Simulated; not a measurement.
# N6La3V2, PBEsol with spin-orbit coupling: a self-consistent calculation at fixed positions

Program: an electronic-structure code (development build), plane waves with its own PAW datasets. The cell matches entry 1533194 of the Crystallography Open Database, at 1.029 times its volume per atom.

## Input

Lengths are in Å, energies in eV and positions fractional. Keys for the starting density, mixing and convergence are left out.

```yaml
crystal:
  lattice:
    - [0.0, 3.942762, 0.0]
    - [3.942762, 0.0, 0.0]
    - [1.971381, 1.971381, -10.205242]
  atoms:
    - { symbol: "N", position: [0.9129, 0.4129, 0.1742] }
    - { symbol: "N", position: [0.4129, 0.9129, 0.1742] }
    - { symbol: "N", position: [0.0871, 0.5871, 0.8258] }
    - { symbol: "N", position: [0.5871, 0.0871, 0.8258] }
    - { symbol: La, position: [0.0, 0.0, 0.0] }
    - { symbol: V, position: [0.3977, 0.3977, 0.2046] }
    - { symbol: V, position: [0.6023, 0.6023, 0.7954] }
    - { symbol: "N", position: [0.3051, 0.3051, 0.3898] }
    - { symbol: "N", position: [0.6949, 0.6949, 0.6102] }
    - { symbol: La, position: [0.8195, 0.8195, 0.361] }
    - { symbol: La, position: [0.1805, 0.1805, 0.639] }
kpoints:
  mp_grid: { grid: [5, 5, 2], shift: [0.5, 0.5, 0.0] }
magnetization:
  noncollinear: true
  spin_orbit: true
scf:
  occupations: { method: gaussian, width: 0.0644 }
hamiltonian:
  pseudopotentials: { kind: paw_fr }
  xc: pbesol
basis:
  ecutwfc: 420
```

## Result

- Free energy: -26556.3607 eV per cell, -2414.2146 eV per atom (its zero depends on the PAW datasets)
- Energy extrapolated to zero smearing: -26556.3557 eV per cell
- Valence electrons: 89
- k-points at the start of the run: 18
- Spin: spinor wavefunctions, with every site's spin moment under 0.01 μB

Electrons near each atom are the smooth valence density's integral over a sphere (radii in Å: N 1.02, La 1.40, V 1.40). The spheres may overlap, only waves up to 11 Å⁻¹ are summed, and the values aren't ionic charges.

| Atom | Electrons |
|---|---|
| N 1 | 4.83 |
| N 2 | 4.83 |
| N 3 | 4.83 |
| N 4 | 4.83 |
| La 5 | 8.24 |
| V 6 | 13.15 |
| V 7 | 13.15 |
| N 8 | 4.77 |
| N 9 | 4.77 |
| La 10 | 8.22 |
| La 11 | 8.22 |

Long-wave Fourier components of the smooth valence density, as its integral over the cell times exp(-iG·r), in electrons:

| h k l | d, Å | Re | Im |
|---|---|---|---|
| 0 0 1 | 10.205 | 5.61 | 0.00 |
| 0 0 2 | 5.103 | -22.2 | 0.00 |
| 0 1 0 | 3.871 | -7.45 | 0.00 |
| 0 1 1 | 3.871 | -7.45 | 0.00 |
| 1 0 0 | 3.871 | -7.45 | 0.00 |
| 1 0 1 | 3.871 | -7.45 | 0.00 |
| 0 1 2 | 3.411 | 8.28 | 0.00 |
| 0 1 -1 | 3.411 | 8.28 | 0.00 |
| 1 0 2 | 3.411 | 8.28 | 0.00 |
| 1 0 -1 | 3.411 | 8.28 | 0.00 |
| 0 0 3 | 3.402 | -11.4 | 0.00 |
| 0 1 3 | 2.836 | 18.9 | 0.00 |
| 0 1 -2 | 2.836 | 18.9 | 0.00 |
| 1 0 3 | 2.836 | 18.9 | 0.00 |

This state isn't known to be the ground state.
